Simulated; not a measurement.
# Si2Ag2Gd, a composed functional: a self-consistent calculation at fixed positions

Program: an electronic-structure code (development build), plane waves with its own PAW datasets. The cell is a crystal's, with a point defect. It was generated, and needn't be a real material.

## Input

Lengths are in Å, energies in eV and positions fractional. Keys for the starting density, mixing and convergence are left out.

```yaml
crystal:
  lattice:
    - [-0.053663, 4.044194, -0.020894]
    - [4.118455, -0.053663, 0.043404]
    - [1.976407, 2.022217, -5.284784]
  atoms:
    - { symbol: Si, position: [0.38698, 0.367557, 0.242135], spin: 0.0 }
    - { symbol: Si, position: [0.622433, 0.649922, 0.750673], spin: 0.0 }
    - { symbol: Ag, position: [0.747542, 0.246881, 0.504942], spin: 0.0 }
    - { symbol: Gd, position: [0.256776, 0.748138, 0.50965], spin: 7.0 }
    - { symbol: Ag, position: [0.99561, 0.001931, 0.989287], spin: 0.0 }
kpoints:
  mp_grid: { grid: [3, 3, 2], shift: [0, 0, 0] }
magnetization:
  spin_polarized: true
scf:
  occupations: { method: fermi_dirac, width: 0.0697 }
hamiltonian:
  pseudopotentials: { kind: paw }
  xc: { exchange: pbesol, correlation: pbesol, exx: { coeff: 0.066 } }
basis:
  ecutwfc: 420
```

## Result

The hybrid ran on the mesh above. Its free energy and density were then corrected to a 5×5×4 mesh, by adding the change that a PBEsol run showed between the two meshes.

- Free energy: -25534.0631 eV per cell, -5106.8126 eV per atom (its zero depends on the PAW datasets)
- Valence electrons: 64
- k-points at the start of the run: 10
- Spin: collinear
- Total spin moment of the cell: about 7.7 μB

Electrons near each atom are the smooth valence density's integral over a sphere (radii in Å: Si 1.40, Ag 1.40, Gd 1.40). The spheres may overlap, only waves up to 11 Å⁻¹ are summed, and the values aren't ionic charges. The spin moments are the program's own, from other spheres that don't overlap.

| Atom | Electrons | Spin moment, μB |
|---|---|---|
| Si 1 | 3.59 | 0.09 |
| Si 2 | 3.80 | 0.07 |
| Ag 3 | 18.59 | 0.03 |
| Gd 4 | 16.47 | 6.96 |
| Ag 5 | 17.92 | 0.04 |

Long-wave Fourier components of the smooth valence density, as its integral over the cell times exp(-iG·r), in electrons:

| h k l | d, Å | Re | Im |
|---|---|---|---|
| 0 0 1 | 5.295 | -14.6 | 2.52 |
| 0 1 0 | 3.864 | 12.5 | -2.02 |
| 0 1 1 | 3.810 | 11.2 | 2.90 |
| 1 0 1 | 3.789 | 13.1 | -0.69 |
| 1 0 0 | 3.765 | 11.1 | 2.50 |
| 1 -1 0 | 2.923 | -8.19 | 1.14 |
| 1 1 1 | 2.848 | -8.09 | 1.78 |
| 0 1 -1 | 2.708 | 12.9 | 1.13 |
| 1 0 2 | 2.672 | 11.5 | 4.15 |
| 0 1 2 | 2.652 | 12.8 | -0.79 |
| 0 0 2 | 2.647 | 30.5 | -0.35 |
| 1 0 -1 | 2.646 | 12.8 | -2.62 |
| 1 -1 1 | 2.583 | 30.9 | -0.23 |
| 1 -1 -1 | 2.535 | 30.8 | 0.03 |

This state isn't known to be the ground state.
